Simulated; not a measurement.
# TbTe, RPBE: a self-consistent calculation at fixed positions

Program: an electronic-structure code (development build), plane waves with its own PAW datasets. The cell matches entry 9008740 of the Crystallography Open Database, at 0.967 times its volume per atom.

## Input

Lengths are in Å, energies in eV and positions fractional. Keys for the starting density, mixing and convergence are left out.

```yaml
crystal:
  lattice:
    - [0.0, 3.01749428, 3.01749428]
    - [3.01749428, 0.0, 3.01749428]
    - [3.01749428, 3.01749428, 0.0]
  atoms:
    - { symbol: Tb, position: [0.0, 0.0, 0.0] }
    - { symbol: Te, position: [0.5, 0.5, 0.5] }
kpoints:
  mp_grid: { grid: [5, 5, 5], shift: [0.0, 0.0, 0.0] }
magnetization:
  spin_polarized: false
scf:
  occupations: { method: fermi_dirac }
  lower_state_search: "off"
hamiltonian:
  pseudopotentials: { kind: paw }
  xc: rpbe
basis:
  ecutwfc: 420
```

## Result

- Free energy: -16941.5654 eV per cell, -8470.7827 eV per atom (its zero depends on the PAW datasets)
- Energy extrapolated to zero smearing: -16941.1553 eV per cell
- Valence electrons: 35
- k-points at the start of the run: 10
- Spin: not polarised

Electrons near each atom are the smooth valence density's integral over a sphere (radii in Å: Tb 1.40, Te 1.40). The spheres may overlap, only waves up to 11 Å⁻¹ are summed, and the values aren't ionic charges.

| Atom | Electrons |
|---|---|
| Tb 1 | 16.97 |
| Te 2 | 14.36 |

Long-wave Fourier components of the smooth valence density, as its integral over the cell times exp(-iG·r), in electrons:

| h k l | d, Å | Re | Im |
|---|---|---|---|
| 0 0 1 | 3.484 | 2.30 | 0.00 |
| 0 1 0 | 3.484 | 2.30 | 0.00 |
| 1 0 0 | 3.484 | 2.30 | 0.00 |
| 1 1 1 | 3.484 | 2.30 | 0.00 |
| 0 1 1 | 3.018 | 21.2 | 0.00 |
| 1 0 1 | 3.018 | 21.2 | 0.00 |
| 1 1 0 | 3.018 | 21.2 | 0.00 |
| 1 -1 0 | 2.134 | 14.9 | 0.00 |
| 0 1 -1 | 2.134 | 14.9 | 0.00 |
| 1 0 -1 | 2.134 | 14.9 | 0.00 |
| 1 1 2 | 2.134 | 14.9 | 0.00 |
| 1 2 1 | 2.134 | 14.9 | 0.00 |
| 2 1 1 | 2.134 | 14.9 | 0.00 |
| 1 -1 1 | 1.820 | 1.61 | 0.00 |

This state isn't known to be the ground state.
